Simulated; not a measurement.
# Na6Mo2O6N2, PBE: a self-consistent calculation at fixed positions

Program: an electronic-structure code (development build), plane waves with its own PAW datasets. The cell is strained, with displaced atoms. It was generated, and needn't be a real material.

## Input

Lengths are in Å, energies in eV and positions fractional. Keys for the starting density, mixing and convergence are left out.

```yaml
crystal:
  lattice:
    - [7.033899, 0.177302, 0.15573]
    - [0.15292, 6.089319, -0.125345]
    - [0.121179, -0.113087, 5.429877]
  atoms:
    - { symbol: Na, position: [0.242468, 0.327035, 0.983156] }
    - { symbol: Na, position: [0.252778, 0.669122, 0.486685] }
    - { symbol: Na, position: [0.755993, 0.328228, 0.976465] }
    - { symbol: Na, position: [0.743292, 0.674443, 0.480882] }
    - { symbol: Mo, position: [0.001788, 0.824671, 0.999156] }
    - { symbol: Mo, position: [0.504761, 0.168772, 0.495271] }
    - { symbol: O, position: [0.206542, 0.693946, 0.896937] }
    - { symbol: O, position: [0.301388, 0.307767, 0.404148] }
    - { symbol: O, position: [0.800473, 0.690415, 0.895813] }
    - { symbol: O, position: [0.709316, 0.310202, 0.402741] }
    - { symbol: Na, position: [0.495382, 0.841122, 0.980297] }
    - { symbol: Na, position: [0.002608, 0.159416, 0.482186] }
    - { symbol: "N", position: [0.500636, 0.17435, 0.817018] }
    - { symbol: "N", position: [0.999706, 0.819943, 0.327755] }
    - { symbol: O, position: [0.005281, 0.103354, 0.895517] }
    - { symbol: O, position: [0.498879, 0.893419, 0.390897] }
kpoints:
  mp_grid: { grid: [3, 3, 4], shift: [0.5, 0.5, 0.5] }
magnetization:
  spin_polarized: false
scf:
  occupations: { method: fermi_dirac }
  lower_state_search: "off"
hamiltonian:
  pseudopotentials: { kind: paw }
  xc: pbe
basis:
  ecutwfc: 420
```

## Result

- Free energy: -23011.9706 eV per cell, -1438.2482 eV per atom (its zero depends on the PAW datasets)
- Energy extrapolated to zero smearing: -23011.9706 eV per cell
- Valence electrons: 128
- k-points at the start of the run: 18
- Spin: not polarised

Electrons near each atom are the smooth valence density's integral over a sphere (radii in Å: Na 1.40, Mo 1.40, O 0.95, N 1.02). The spheres may overlap, only waves up to 11 Å⁻¹ are summed, and the values aren't ionic charges.

| Atom | Electrons |
|---|---|
| Na 1 | 8.55 |
| Na 2 | 8.57 |
| Na 3 | 8.53 |
| Na 4 | 8.57 |
| Mo 5 | 14.73 |
| Mo 6 | 14.78 |
| O 7 | 5.90 |
| O 8 | 5.83 |
| O 9 | 5.78 |
| O 10 | 5.78 |
| Na 11 | 8.50 |
| Na 12 | 8.51 |
| N 13 | 5.05 |
| N 14 | 4.99 |
| O 15 | 5.76 |
| O 16 | 5.82 |

Long-wave Fourier components of the smooth valence density, as its integral over the cell times exp(-iG·r), in electrons:

| h k l | d, Å | Re | Im |
|---|---|---|---|
| 1 0 0 | 7.022 | 0.30 | -0.26 |
| 0 1 0 | 6.079 | 9.61 | 0.34 |
| 0 0 1 | 5.422 | -0.56 | 0.61 |
| 1 1 0 | 4.718 | -0.16 | 11.6 |
| 1 -1 0 | 4.483 | -0.93 | -11.8 |
| 1 0 1 | 4.390 | 15.9 | 0.31 |
| 1 0 -1 | 4.199 | 15.1 | -1.78 |
| 0 1 -1 | 4.136 | -0.73 | 11.1 |
| 0 1 1 | 3.963 | 0.68 | 10.3 |
| 1 1 -1 | 3.564 | 3.14 | -0.86 |
| 1 -1 1 | 3.564 | 3.09 | -1.04 |
| 1 1 1 | 3.555 | 3.26 | -0.68 |
| 2 0 0 | 3.511 | 4.47 | -0.35 |
| 1 -1 -1 | 3.356 | 2.54 | 0.40 |

This state isn't known to be the ground state.
